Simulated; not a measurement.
# RbLuO2, PBE: a self-consistent calculation at fixed positions

Program: an electronic-structure code (development build), plane waves with its own PAW datasets. The cell is strained, with displaced atoms. It was generated, and needn't be a real material.

## Input

Lengths are in Å, energies in eV and positions fractional. Keys for the starting density, mixing and convergence are left out.

```yaml
crystal:
  lattice:
    - [3.384682, 0.054822, 0.004716]
    - [-1.644864, 2.955483, -0.022938]
    - [-0.022796, -2.033208, 6.234605]
  atoms:
    - { symbol: Rb, position: [0.986746, 0.988426, 0.026349] }
    - { symbol: Lu, position: [0.489103, 0.986563, 0.497805] }
    - { symbol: O, position: [0.175613, 0.41003, 0.654697] }
    - { symbol: O, position: [0.785871, 0.570364, 0.316793] }
kpoints:
  mp_grid: { grid: [6, 6, 3], shift: [0.5, 0.0, 0.5] }
magnetization:
  spin_polarized: false
scf:
  occupations: { method: methfessel_paxton, width: 0.1426 }
  lower_state_search: "off"
hamiltonian:
  pseudopotentials: { kind: paw }
  xc: pbe
basis:
  ecutwfc: 420
```

## Result

- Free energy: -19139.9024 eV per cell, -4784.9756 eV per atom (its zero depends on the PAW datasets)
- Energy extrapolated to zero smearing: -19139.9024 eV per cell
- Valence electrons: 46
- k-points at the start of the run: 54
- Spin: not polarised

Electrons near each atom are the smooth valence density's integral over a sphere (radii in Å: Rb 1.40, Lu 1.40, O 0.95). The spheres may overlap, only waves up to 11 Å⁻¹ are summed, and the values aren't ionic charges.

| Atom | Electrons |
|---|---|
| Rb 1 | 7.57 |
| Lu 2 | 23.22 |
| O 3 | 5.72 |
| O 4 | 5.72 |

Long-wave Fourier components of the smooth valence density, as its integral over the cell times exp(-iG·r), in electrons:

| h k l | d, Å | Re | Im |
|---|---|---|---|
| 0 0 1 | 6.220 | -20.9 | -2.01 |
| 0 0 2 | 3.110 | 16.8 | -1.79 |
| 0 1 -1 | 2.951 | -13.0 | -0.25 |
| 1 0 0 | 2.945 | -9.83 | -0.45 |
| 1 -1 0 | 2.864 | -11.4 | 0.38 |
| 1 0 -1 | 2.846 | 11.7 | 1.58 |
| 0 1 0 | 2.829 | 12.7 | 1.22 |
| 1 -1 1 | 2.779 | 12.1 | -1.81 |
| 0 1 -2 | 2.529 | 25.4 | 1.30 |
| 1 0 1 | 2.509 | 23.6 | 2.12 |
| 1 -1 -1 | 2.454 | 24.3 | -0.11 |
| 1 0 -2 | 2.336 | -7.45 | 0.22 |
| 0 1 1 | 2.314 | -5.59 | -0.72 |
| 1 -1 2 | 2.302 | -6.53 | 0.31 |

This state isn't known to be the ground state.
